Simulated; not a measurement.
# O4K2F2S2, PBE: a self-consistent calculation at fixed positions

Program: an electronic-structure code (development build), plane waves with its own PAW datasets. The cell matches entry 1521393 of the Crystallography Open Database, at 1.008 times its volume per atom.

## Input

Lengths are in Å, energies in eV and positions fractional. Keys for the starting density, mixing and convergence are left out.

```yaml
crystal:
  lattice:
    - [6.980235, 0.0, 0.0]
    - [0.0, 5.677832, 0.0]
    - [-1.422225, 0.0, 4.448381]
  atoms:
    - { symbol: O, position: [0.6891, 0.0363, 0.3323] }
    - { symbol: O, position: [0.3109, 0.5363, 0.6677] }
    - { symbol: O, position: [0.3109, 0.9637, 0.6677] }
    - { symbol: O, position: [0.6891, 0.4637, 0.3323] }
    - { symbol: K, position: [0.2894, 0.25, 0.1517] }
    - { symbol: K, position: [0.7106, 0.75, 0.8483] }
    - { symbol: F, position: [0.8814, 0.25, 0.7818] }
    - { symbol: F, position: [0.1186, 0.75, 0.2182] }
    - { symbol: S, position: [0.8278, 0.25, 0.4245] }
    - { symbol: S, position: [0.1722, 0.75, 0.5755] }
kpoints:
  mp_grid: { grid: [3, 3, 4], shift: [0.5, 0.5, 0.0] }
magnetization:
  spin_polarized: false
scf:
  occupations: { method: fermi_dirac }
  lower_state_search: "off"
hamiltonian:
  pseudopotentials: { kind: paw }
  xc: pbe
basis:
  ecutwfc: 420
```

## Result

- Free energy: -8767.9181 eV per cell, -876.7918 eV per atom (its zero depends on the PAW datasets)
- Energy extrapolated to zero smearing: -8767.9181 eV per cell
- Valence electrons: 68
- k-points at the start of the run: 14
- Spin: not polarised

Electrons near each atom are the smooth valence density's integral over a sphere (radii in Å: O 0.95, K 1.40, F 0.96, S 1.32). The spheres may overlap, only waves up to 11 Å⁻¹ are summed, and the values aren't ionic charges.

| Atom | Electrons |
|---|---|
| O 1 | 5.83 |
| O 2 | 5.83 |
| O 3 | 5.83 |
| O 4 | 5.83 |
| K 5 | 7.82 |
| K 6 | 7.82 |
| F 7 | 6.82 |
| F 8 | 6.82 |
| S 9 | 7.92 |
| S 10 | 7.92 |

Long-wave Fourier components of the smooth valence density, as its integral over the cell times exp(-iG·r), in electrons:

| h k l | d, Å | Re | Im |
|---|---|---|---|
| 1 0 0 | 6.649 | 1.93 | 0.00 |
| 0 0 1 | 4.448 | -7.27 | 0.00 |
| 1 0 -1 | 4.362 | -1.02 | 0.00 |
| 1 1 0 | 4.318 | 6.55 | 0.00 |
| 1 -1 0 | 4.318 | -6.55 | 0.00 |
| 0 1 1 | 3.502 | -4.66 | 0.00 |
| 0 1 -1 | 3.502 | 4.66 | 0.00 |
| 1 1 -1 | 3.459 | -21.9 | 0.00 |
| 1 -1 -1 | 3.459 | 21.9 | 0.00 |
| 2 0 0 | 3.324 | -25.3 | 0.00 |
| 1 0 1 | 3.266 | 2.66 | 0.00 |
| 2 0 -1 | 3.165 | 19.5 | 0.00 |
| 2 1 0 | 2.869 | 16.0 | 0.00 |
| 2 -1 0 | 2.869 | -16.0 | 0.00 |

This state isn't known to be the ground state.
